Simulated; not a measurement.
# C7O16Rb8, PBE: a self-consistent calculation at fixed positions

Program: an electronic-structure code (development build), plane waves with its own PAW datasets. The cell is a crystal's, with a point defect. It was generated, and needn't be a real material.

## Input

Lengths are in Å, energies in eV and positions fractional. Keys for the starting density, mixing and convergence are left out.

```yaml
crystal:
  lattice:
    - [11.559493, -0.001326, -0.073883]
    - [-0.024447, 6.40422, 3.653332]
    - [-0.047416, -0.016816, 7.335889]
  atoms:
    - { symbol: C, position: [0.447444, 0.054272, 0.486102] }
    - { symbol: C, position: [0.44323, 0.053886, 0.981583] }
    - { symbol: C, position: [0.555202, 0.949123, 0.021355] }
    - { symbol: C, position: [0.55588, 0.919385, 0.532729] }
    - { symbol: C, position: [0.948798, 0.430338, 0.316251] }
    - { symbol: C, position: [0.956704, 0.432086, 0.76835] }
    - { symbol: C, position: [0.056993, 0.56874, 0.226863] }
    - { symbol: O, position: [0.460202, 0.253399, 0.37355] }
    - { symbol: O, position: [0.458341, 0.244226, 0.873907] }
    - { symbol: O, position: [0.548148, 0.741003, 0.130219] }
    - { symbol: O, position: [0.546285, 0.747789, 0.61235] }
    - { symbol: O, position: [0.951625, 0.251222, 0.370703] }
    - { symbol: O, position: [0.953409, 0.23688, 0.866766] }
    - { symbol: O, position: [0.055596, 0.736525, 0.137954] }
    - { symbol: O, position: [0.049686, 0.763041, 0.619324] }
    - { symbol: O, position: [0.34455, 0.984879, 0.001385] }
    - { symbol: O, position: [0.344222, 0.977905, 0.502476] }
    - { symbol: O, position: [0.651868, 0.022151, 0.488701] }
    - { symbol: O, position: [0.641718, 0.026824, 0.992518] }
    - { symbol: O, position: [0.847868, 0.536947, 0.229747] }
    - { symbol: O, position: [0.842102, 0.524716, 0.742608] }
    - { symbol: O, position: [0.149979, 0.473105, 0.262499] }
    - { symbol: O, position: [0.158793, 0.467649, 0.762785] }
    - { symbol: Rb, position: [0.330966, 0.604258, 0.446913] }
    - { symbol: Rb, position: [0.348859, 0.593736, 0.962954] }
    - { symbol: Rb, position: [0.652747, 0.413446, 0.033075] }
    - { symbol: Rb, position: [0.655132, 0.405091, 0.536054] }
    - { symbol: Rb, position: [0.85499, 0.916827, 0.277716] }
    - { symbol: Rb, position: [0.854319, 0.916499, 0.80334] }
    - { symbol: Rb, position: [0.153275, 0.093985, 0.191285] }
    - { symbol: Rb, position: [0.145391, 0.078261, 0.711053] }
kpoints:
  mp_grid: { grid: [2, 3, 3], shift: [0.0, 0.5, 0.0] }
magnetization:
  spin_polarized: false
scf:
  occupations: { method: fermi_dirac }
  lower_state_search: "off"
hamiltonian:
  pseudopotentials: { kind: paw }
  xc: pbe
basis:
  ecutwfc: 420
```

## Result

- Free energy: -36969.2358 eV per cell, -1192.5560 eV per atom (its zero depends on the PAW datasets)
- Energy extrapolated to zero smearing: -36969.1195 eV per cell
- Valence electrons: 196
- k-points at the start of the run: 10
- Spin: not polarised

Electrons near each atom are the smooth valence density's integral over a sphere (radii in Å: C 1.06, O 0.95, Rb 1.40). The spheres may overlap, only waves up to 11 Å⁻¹ are summed, and the values aren't ionic charges.

| Atom | Electrons |
|---|---|
| C 1 | 5.36 |
| C 2 | 5.98 |
| C 3 | 6.14 |
| C 4 | 6.27 |
| C 5 | 5.60 |
| C 6 | 4.49 |
| C 7 | 6.64 |
| O 8 | 5.88 |
| O 9 | 5.99 |
| O 10 | 5.84 |
| O 11 | 6.23 |
| O 12 | 6.07 |
| O 13 | 5.91 |
| O 14 | 6.30 |
| O 15 | 5.26 |
| O 16 | 6.00 |
| O 17 | 5.88 |
| O 18 | 5.91 |
| O 19 | 6.20 |
| O 20 | 5.79 |
| O 21 | 5.63 |
| O 22 | 6.00 |
| O 23 | 5.28 |
| Rb 24 | 7.46 |
| Rb 25 | 7.45 |
| Rb 26 | 7.46 |
| Rb 27 | 7.46 |
| Rb 28 | 7.45 |
| Rb 29 | 7.45 |
| Rb 30 | 7.46 |
| Rb 31 | 7.46 |

Long-wave Fourier components of the smooth valence density, as its integral over the cell times exp(-iG·r), in electrons:

| h k l | d, Å | Re | Im |
|---|---|---|---|
| 1 0 0 | 11.559 | -2.51 | 0.00 |
| 0 1 0 | 6.413 | 4.39 | -0.77 |
| 0 0 1 | 6.380 | 1.08 | -4.43 |
| 0 1 1 | 6.355 | 4.11 | 4.20 |
| 2 0 0 | 5.779 | 21.0 | -0.76 |
| 1 0 -1 | 5.612 | 0.98 | 2.59 |
| 1 -1 0 | 5.608 | -18.5 | -0.09 |
| 1 1 0 | 5.607 | -16.2 | -2.51 |
| 1 -1 -1 | 5.596 | 2.17 | -4.94 |
| 1 0 1 | 5.560 | -1.90 | -3.15 |
| 1 1 1 | 5.543 | 2.99 | 4.28 |
| 2 0 -1 | 4.307 | 1.47 | 2.57 |
| 2 -1 -1 | 4.300 | 0.05 | -3.76 |
| 2 -1 0 | 4.294 | 6.90 | 2.00 |

This state isn't known to be the ground state.
